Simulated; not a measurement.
# Mo8B4, a composed functional: a self-consistent calculation at fixed positions

Program: an electronic-structure code (development build), plane waves with its own PAW datasets. The cell is a slab in vacuum. It was generated, and needn't be a real material.

## Input

Lengths are in Å, energies in eV and positions fractional. Keys for the starting density, mixing and convergence are left out.

```yaml
crystal:
  lattice:
    - [4.727551, 0.0, 0.0]
    - [-2.013203, 4.009792, 0.0]
    - [0.0, 0.0, 15.933919]
  atoms:
    - { symbol: Mo, position: [0.174019, 0.683627, 0.217296] }
    - { symbol: Mo, position: [0.641105, 0.167428, 0.455802] }
    - { symbol: Mo, position: [0.865021, 0.021136, 0.141574] }
    - { symbol: Mo, position: [0.363074, 0.492138, 0.374526] }
    - { symbol: Mo, position: [0.182986, 0.714738, 0.05411] }
    - { symbol: Mo, position: [0.68515, 0.200972, 0.298024] }
    - { symbol: Mo, position: [0.504017, 0.362673, 0.136653] }
    - { symbol: Mo, position: [0.971767, 0.83435, 0.366834] }
    - { symbol: B, position: [0.195547, 0.204572, 0.013674] }
    - { symbol: B, position: [0.636922, 0.677107, 0.257419] }
    - { symbol: B, position: [0.713226, 0.693493, 0.018622] }
    - { symbol: B, position: [0.191067, 0.189923, 0.254435] }
kpoints:
  mp_grid: { grid: [4, 5, 1], shift: [0.5, 0.5, 0.0] }
magnetization:
  spin_polarized: false
scf:
  occupations: { method: fermi_dirac }
  lower_state_search: "off"
hamiltonian:
  pseudopotentials: { kind: paw }
  xc:
    exchange: { pbe: { weight: 1.0, kappa: 0.486, mu: 0.2392 } }
    correlation: pbe
basis:
  ecutwfc: 420
```

## Result

- Free energy: -40288.6074 eV per cell, -3357.3840 eV per atom (its zero depends on the PAW datasets)
- Energy extrapolated to zero smearing: -40288.4247 eV per cell
- Valence electrons: 124
- k-points at the start of the run: 10
- Spin: not polarised

Electrons near each atom are the smooth valence density's integral over a sphere (radii in Å: Mo 1.40, B 1.15). The spheres may overlap, only waves up to 11 Å⁻¹ are summed, and the values aren't ionic charges.

| Atom | Electrons |
|---|---|
| Mo 1 | 13.03 |
| Mo 2 | 12.47 |
| Mo 3 | 12.94 |
| Mo 4 | 12.92 |
| Mo 5 | 12.69 |
| Mo 6 | 13.06 |
| Mo 7 | 12.96 |
| Mo 8 | 12.88 |
| B 9 | 2.55 |
| B 10 | 3.23 |
| B 11 | 2.54 |
| B 12 | 3.19 |

Long-wave Fourier components of the smooth valence density, as the integral over the cell of the density times exp(-iG·r), in electrons:

| h k l | d, Å | Re | Im |
|---|---|---|---|
| 0 0 1 | 15.934 | 2.85 | -81.9 |
| 0 0 2 | 7.967 | -7.50 | 0.66 |
| 0 0 3 | 5.311 | 3.23 | -24.6 |
| 1 0 0 | 4.225 | -1.99 | 0.56 |
| 1 0 1 | 4.084 | 8.73 | -11.3 |
| 1 0 -1 | 4.084 | 7.01 | -11.3 |
| 0 1 0 | 4.010 | -0.10 | -0.19 |
| 0 0 4 | 3.983 | -14.2 | -0.06 |
| 1 -1 0 | 3.915 | -6.29 | -4.62 |
| 0 1 1 | 3.889 | -2.88 | 11.4 |
| 0 1 -1 | 3.889 | -2.78 | 9.24 |
| 1 -1 1 | 3.802 | 0.81 | 1.96 |
| 1 -1 -1 | 3.802 | 4.88 | -2.28 |
| 1 0 2 | 3.733 | -7.88 | -4.51 |

This state isn't known to be the ground state.
